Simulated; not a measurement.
# Se4Ge2Mg2, a composed functional: a self-consistent calculation at fixed positions

Program: an electronic-structure code (development build), plane waves with its own PAW datasets. The cell is a known structure type with other elements put in, then strained and with its atoms displaced. It was generated, and needn't be a real material.

## Input

Lengths are in Å, energies in eV and positions fractional. Keys for the starting density, mixing and convergence are left out.

```yaml
crystal:
  lattice:
    - [0.043113, 6.27941, 0.028995]
    - [6.364293, 0.043113, 0.094297]
    - [3.120601, 3.135709, -5.503451]
  atoms:
    - { symbol: Se, position: [0.675832, 0.115714, 0.23966] }
    - { symbol: Se, position: [0.885892, 0.915214, 0.74742] }
    - { symbol: Se, position: [0.082355, 0.624179, 0.249329] }
    - { symbol: Se, position: [0.374887, 0.329384, 0.750514] }
    - { symbol: Ge, position: [0.000681, 0.001575, 0.005866] }
    - { symbol: Ge, position: [0.76142, 0.243509, 0.500872] }
    - { symbol: Mg, position: [0.252659, 0.751695, 0.499395] }
    - { symbol: Mg, position: [0.513072, 0.512429, 0.000466] }
kpoints:
  mp_grid: { grid: [4, 3, 3], shift: [0.0, 0.5, 0.0] }
magnetization:
  spin_polarized: false
scf:
  occupations: { method: fermi_dirac }
  lower_state_search: "off"
hamiltonian:
  pseudopotentials: { kind: paw }
  xc: { exchange: r2scan, correlation: pbe }
basis:
  ecutwfc: 500
```

## Result

- Free energy: -34370.5927 eV per cell, -4296.3241 eV per atom (its zero depends on the PAW datasets)
- Energy extrapolated to zero smearing: -34370.5780 eV per cell
- Valence electrons: 112
- k-points at the start of the run: 19
- Spin: not polarised

Electrons near each atom are the smooth valence density's integral over a sphere (radii in Å: Se 1.40, Ge 1.40, Mg 1.40). The spheres may overlap, only waves up to 11 Å⁻¹ are summed, and the values aren't ionic charges.

| Atom | Electrons |
|---|---|
| Se 1 | 15.17 |
| Se 2 | 15.17 |
| Se 3 | 15.16 |
| Se 4 | 15.12 |
| Ge 5 | 13.02 |
| Ge 6 | 12.88 |
| Mg 7 | 8.64 |
| Mg 8 | 8.61 |

Long-wave Fourier components of the smooth valence density, as its integral over the cell times exp(-iG·r), in electrons:

| h k l | d, Å | Re | Im |
|---|---|---|---|
| 0 1 0 | 5.595 | 10.2 | -7.75 |
| 0 0 1 | 5.563 | 0.78 | -0.40 |
| 1 0 0 | 5.489 | 11.0 | 9.08 |
| 0 1 1 | 5.454 | 9.35 | 7.89 |
| 1 0 1 | 5.447 | 8.52 | -8.03 |
| 1 1 1 | 4.499 | 0.27 | 0.02 |
| 1 -1 0 | 4.439 | 0.70 | 1.48 |
| 1 1 0 | 3.546 | 35.9 | 44.5 |
| 1 -1 1 | 3.494 | 37.1 | 44.6 |
| 1 1 2 | 3.452 | 36.9 | -48.7 |
| 1 -1 -1 | 3.446 | 31.9 | -46.2 |
| 0 1 -1 | 3.246 | -2.07 | -0.99 |
| 1 0 -1 | 3.206 | -3.30 | 2.87 |
| 1 0 2 | 3.181 | -0.30 | -1.04 |

This state isn't known to be the ground state.
